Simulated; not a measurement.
# CoHf, r2SCAN: a self-consistent calculation at fixed positions

Program: an electronic-structure code (development build), plane waves with its own PAW datasets. The cell is a known structure type with other elements put in, then strained and with its atoms displaced. It was generated, and needn't be a real material.

## Input

Lengths are in Å, energies in eV and positions fractional. Keys for the starting density, mixing and convergence are left out.

```yaml
crystal:
  lattice:
    - [3.176954, -0.063132, -0.00454]
    - [-0.063132, 3.141495, -0.042769]
    - [-0.00454, -0.042769, 3.082078]
  atoms:
    - { symbol: Co, position: [0.498515, 0.51292, 0.507785] }
    - { symbol: Hf, position: [0.00079, 0.996888, 0.992703] }
kpoints:
  mp_grid: { grid: [6, 6, 6], shift: [0.0, 0.0, 0.0] }
magnetization:
  spin_polarized: false
scf:
  occupations: { method: fermi_dirac, width: 0.0107 }
  lower_state_search: "off"
hamiltonian:
  pseudopotentials: { kind: paw }
  xc: r2scan
basis:
  ecutwfc: 500
```

## Result

- Free energy: -20865.0915 eV per cell, -10432.5458 eV per atom (its zero depends on the PAW datasets)
- Energy extrapolated to zero smearing: -20865.0914 eV per cell
- Valence electrons: 43
- k-points at the start of the run: 112
- Spin: not polarised

Electrons near each atom are the smooth valence density's integral over a sphere (radii in Å: Co 1.39, Hf 1.40). The spheres may overlap, only waves up to 11 Å⁻¹ are summed, and the values aren't ionic charges.

| Atom | Electrons |
|---|---|
| Co 1 | 16.97 |
| Hf 2 | 24.09 |

Long-wave Fourier components of the smooth valence density, as its integral over the cell times exp(-iG·r), in electrons:

| h k l | d, Å | Re | Im |
|---|---|---|---|
| 1 0 0 | 3.175 | 4.99 | -0.21 |
| 0 1 0 | 3.139 | 4.97 | 1.41 |
| 0 0 1 | 3.081 | 4.84 | 1.45 |
| 1 -1 0 | 2.278 | 24.5 | 0.62 |
| 0 1 -1 | 2.230 | 24.1 | -0.69 |
| 1 0 -1 | 2.215 | 23.9 | -0.08 |
| 1 0 1 | 2.207 | 23.8 | 0.14 |
| 1 1 0 | 2.189 | 23.6 | -0.55 |
| 0 1 1 | 2.169 | 23.3 | -0.47 |
| 1 -1 1 | 1.847 | 2.22 | -0.13 |
| 1 -1 -1 | 1.817 | 2.17 | -1.96 |
| 1 1 -1 | 1.803 | 2.07 | -0.14 |
| 1 1 1 | 1.766 | 1.99 | 1.64 |
| 2 0 0 | 1.587 | 16.3 | 0.06 |

This state isn't known to be the ground state.
